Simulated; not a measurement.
# Au5Cs, r2SCAN: a self-consistent calculation at fixed positions

Program: an electronic-structure code (development build), plane waves with its own PAW datasets. The cell is a known structure type with other elements put in, then strained and with its atoms displaced. It was generated, and needn't be a real material.

## Input

Lengths are in Å, energies in eV and positions fractional. Keys for the starting density, mixing and convergence are left out.

```yaml
crystal:
  lattice:
    - [2.845927, 4.969681, -0.003895]
    - [-2.903791, 5.00309, -0.019908]
    - [0.012676, -0.010879, 4.517987]
  atoms:
    - { symbol: Au, position: [0.499091, 0.496074, 0.498603] }
    - { symbol: Au, position: [0.496713, 0.996366, 0.496429] }
    - { symbol: Au, position: [0.999752, 0.503543, 0.508318] }
    - { symbol: Au, position: [0.328338, 0.329784, 0.990358] }
    - { symbol: Au, position: [0.657475, 0.667296, 0.005157] }
    - { symbol: Cs, position: [0.988135, 0.018192, 0.9879] }
kpoints:
  mp_grid: { grid: [4, 4, 4], shift: [0.0, 0.5, 0.0] }
magnetization:
  spin_polarized: false
scf:
  occupations: { method: fermi_dirac }
  lower_state_search: "off"
hamiltonian:
  pseudopotentials: { kind: paw }
  xc: r2scan
basis:
  ecutwfc: 500
```

## Result

- Free energy: -71504.2602 eV per cell, -11917.3767 eV per atom (its zero depends on the PAW datasets)
- Energy extrapolated to zero smearing: -71504.2377 eV per cell
- Valence electrons: 104
- k-points at the start of the run: 32
- Spin: not polarised

Electrons near each atom are the smooth valence density's integral over a sphere (radii in Å: Au 1.40, Cs 1.40). The spheres may overlap, only waves up to 11 Å⁻¹ are summed, and the values aren't ionic charges.

| Atom | Electrons |
|---|---|
| Au 1 | 17.88 |
| Au 2 | 17.89 |
| Au 3 | 17.89 |
| Au 4 | 17.91 |
| Au 5 | 17.91 |
| Cs 6 | 6.75 |

Long-wave Fourier components of the smooth valence density, as its integral over the cell times exp(-iG·r), in electrons:

| h k l | d, Å | Re | Im |
|---|---|---|---|
| 0 1 0 | 5.006 | -25.5 | -0.48 |
| 1 1 0 | 4.986 | -25.8 | -0.96 |
| 1 0 0 | 4.956 | -26.1 | -0.68 |
| 0 0 1 | 4.518 | -9.80 | 1.15 |
| 0 1 -1 | 3.366 | 2.85 | -0.03 |
| 1 1 -1 | 3.356 | 4.68 | -0.49 |
| 1 0 1 | 3.343 | 4.36 | 1.22 |
| 0 1 1 | 3.342 | 4.93 | -1.51 |
| 1 1 1 | 3.340 | 2.58 | -1.40 |
| 1 0 -1 | 3.335 | 2.34 | -1.19 |
| 1 2 0 | 2.892 | 14.0 | -0.84 |
| 1 -1 0 | 2.875 | 13.9 | 0.84 |
| 2 1 0 | 2.863 | 13.7 | 2.83 |
| 0 2 0 | 2.503 | 20.8 | -0.11 |

This state isn't known to be the ground state.
